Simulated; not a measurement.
# La2F6, PBEsol: a self-consistent calculation at fixed positions

Program: an electronic-structure code (development build), plane waves with its own PAW datasets. The cell is strained, with displaced atoms. It was generated, and needn't be a real material.

## Input

Lengths are in Å, energies in eV and positions fractional. Keys for the starting density, mixing and convergence are left out.

```yaml
crystal:
  lattice:
    - [2.112817, 3.684841, -0.105736]
    - [-2.016843, 3.62943, -0.059785]
    - [-0.081467, -0.169426, 7.404365]
  atoms:
    - { symbol: La, position: [0.361242, 0.362589, 0.231147] }
    - { symbol: La, position: [0.680397, 0.637814, 0.758151] }
    - { symbol: F, position: [0.978905, 0.029657, 0.262514] }
    - { symbol: F, position: [0.015735, 0.006875, 0.747866] }
    - { symbol: F, position: [0.35027, 0.333721, 0.581687] }
    - { symbol: F, position: [0.665042, 0.673597, 0.070736] }
    - { symbol: F, position: [0.33683, 0.359172, 0.9334] }
    - { symbol: F, position: [0.66233, 0.705635, 0.413777] }
kpoints:
  mp_grid: { grid: [5, 5, 3], shift: [0.0, 0.0, 0.5] }
magnetization:
  spin_polarized: false
scf:
  occupations: { method: fermi_dirac }
  lower_state_search: "off"
hamiltonian:
  pseudopotentials: { kind: paw }
  xc: pbesol
basis:
  ecutwfc: 420
```

## Result

- Free energy: -17140.9649 eV per cell, -2142.6206 eV per atom (its zero depends on the PAW datasets)
- Energy extrapolated to zero smearing: -17140.9649 eV per cell
- Valence electrons: 64
- k-points at the start of the run: 38
- Spin: not polarised

Electrons near each atom are the smooth valence density's integral over a sphere (radii in Å: La 1.40, F 0.96). The spheres may overlap, only waves up to 11 Å⁻¹ are summed, and the values aren't ionic charges.

| Atom | Electrons |
|---|---|
| La 1 | 8.17 |
| La 2 | 8.12 |
| F 3 | 6.74 |
| F 4 | 6.74 |
| F 5 | 6.68 |
| F 6 | 6.72 |
| F 7 | 6.74 |
| F 8 | 6.68 |

Long-wave Fourier components of the smooth valence density, as its integral over the cell times exp(-iG·r), in electrons:

| h k l | d, Å | Re | Im |
|---|---|---|---|
| 0 0 1 | 7.397 | 1.37 | -0.29 |
| 0 0 2 | 3.699 | -8.72 | 0.03 |
| 1 1 0 | 3.653 | -2.83 | 0.88 |
| 1 0 0 | 3.634 | -6.60 | 1.24 |
| 0 1 0 | 3.555 | -6.06 | -0.10 |
| 1 1 -1 | 3.336 | -0.13 | -0.23 |
| 1 0 -1 | 3.316 | -3.35 | -1.42 |
| 1 1 1 | 3.219 | 0.14 | 0.16 |
| 1 0 1 | 3.210 | 1.95 | 0.52 |
| 0 1 -1 | 3.209 | -4.50 | 0.82 |
| 0 1 1 | 3.200 | -1.19 | -0.84 |
| 1 1 -2 | 2.660 | -15.4 | 1.77 |
| 1 0 -2 | 2.647 | -11.2 | -2.19 |
| 0 1 -2 | 2.568 | -9.23 | 0.04 |

This state isn't known to be the ground state.
